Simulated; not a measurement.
# Ti2Sc2O4, a composed functional: a self-consistent calculation at fixed positions

Program: an electronic-structure code (development build), plane waves with its own PAW datasets. The cell is a known structure type with other elements put in, at an estimated volume. It was generated, and needn't be a real material.

## Input

Lengths are in Å, energies in eV and positions fractional. Keys for the starting density, mixing and convergence are left out.

```yaml
crystal:
  lattice:
    - [3.26093866, 0.0, 0.0]
    - [-1.63046983, 2.82405715, 0.0]
    - [0.0, 0.0, 11.55293629]
  atoms:
    - { symbol: Ti, position: [0.3333, 0.6667, 0.25] }
    - { symbol: Ti, position: [0.6666, 0.3333, 0.75] }
    - { symbol: Sc, position: [0.0, 0.0, 0.0] }
    - { symbol: Sc, position: [0.0, 0.0, 0.5] }
    - { symbol: O, position: [0.3333, 0.6667, 0.08955] }
    - { symbol: O, position: [0.6666, 0.3333, 0.58955] }
    - { symbol: O, position: [0.3333, 0.6667, 0.41045] }
    - { symbol: O, position: [0.6667, 0.3334, 0.91045] }
kpoints:
  mp_grid: { grid: [6, 6, 2], shift: [0.0, 0.0, 0.5] }
magnetization:
  spin_polarized: false
scf:
  occupations: { method: fermi_dirac }
  lower_state_search: "off"
hamiltonian:
  pseudopotentials: { kind: paw }
  xc: { exchange: r2scan, correlation: pbe }
basis:
  ecutwfc: 500
```

## Result

- Free energy: -11576.7381 eV per cell, -1447.0923 eV per atom (its zero depends on the PAW datasets)
- Energy extrapolated to zero smearing: -11576.6385 eV per cell
- Valence electrons: 70
- k-points at the start of the run: 36
- Spin: not polarised

Electrons near each atom are the smooth valence density's integral over a sphere (radii in Å: Ti 1.40, Sc 1.40, O 0.95). The spheres may overlap, only waves up to 11 Å⁻¹ are summed, and the values aren't ionic charges.

| Atom | Electrons |
|---|---|
| Ti 1 | 11.39 |
| Ti 2 | 11.39 |
| Sc 3 | 9.88 |
| Sc 4 | 9.88 |
| O 5 | 5.85 |
| O 6 | 5.85 |
| O 7 | 5.85 |
| O 8 | 5.85 |

Long-wave Fourier components of the smooth valence density, as its integral over the cell times exp(-iG·r), in electrons:

| h k l | d, Å | Re | Im |
|---|---|---|---|
| 0 0 2 | 5.777 | 7.23 | 0.00 |
| 0 0 4 | 2.888 | 15.5 | 0.00 |
| 0 1 0 | 2.824 | -3.59 | 0.00 |
| 1 -1 0 | 2.824 | -3.59 | 0.00 |
| 1 0 0 | 2.824 | -3.59 | 0.00 |
| 0 1 1 | 2.743 | 19.4 | 0.00 |
| 0 1 -1 | 2.743 | -19.4 | 0.00 |
| 1 -1 1 | 2.743 | 19.4 | 0.01 |
| 1 -1 -1 | 2.743 | -19.4 | -0.01 |
| 1 0 1 | 2.743 | -19.4 | 0.00 |
| 1 0 -1 | 2.743 | 19.4 | 0.01 |
| 0 1 2 | 2.537 | 13.5 | 0.00 |
| 0 1 -2 | 2.537 | 13.5 | 0.00 |
| 1 -1 2 | 2.537 | 13.5 | 0.00 |

This state isn't known to be the ground state.
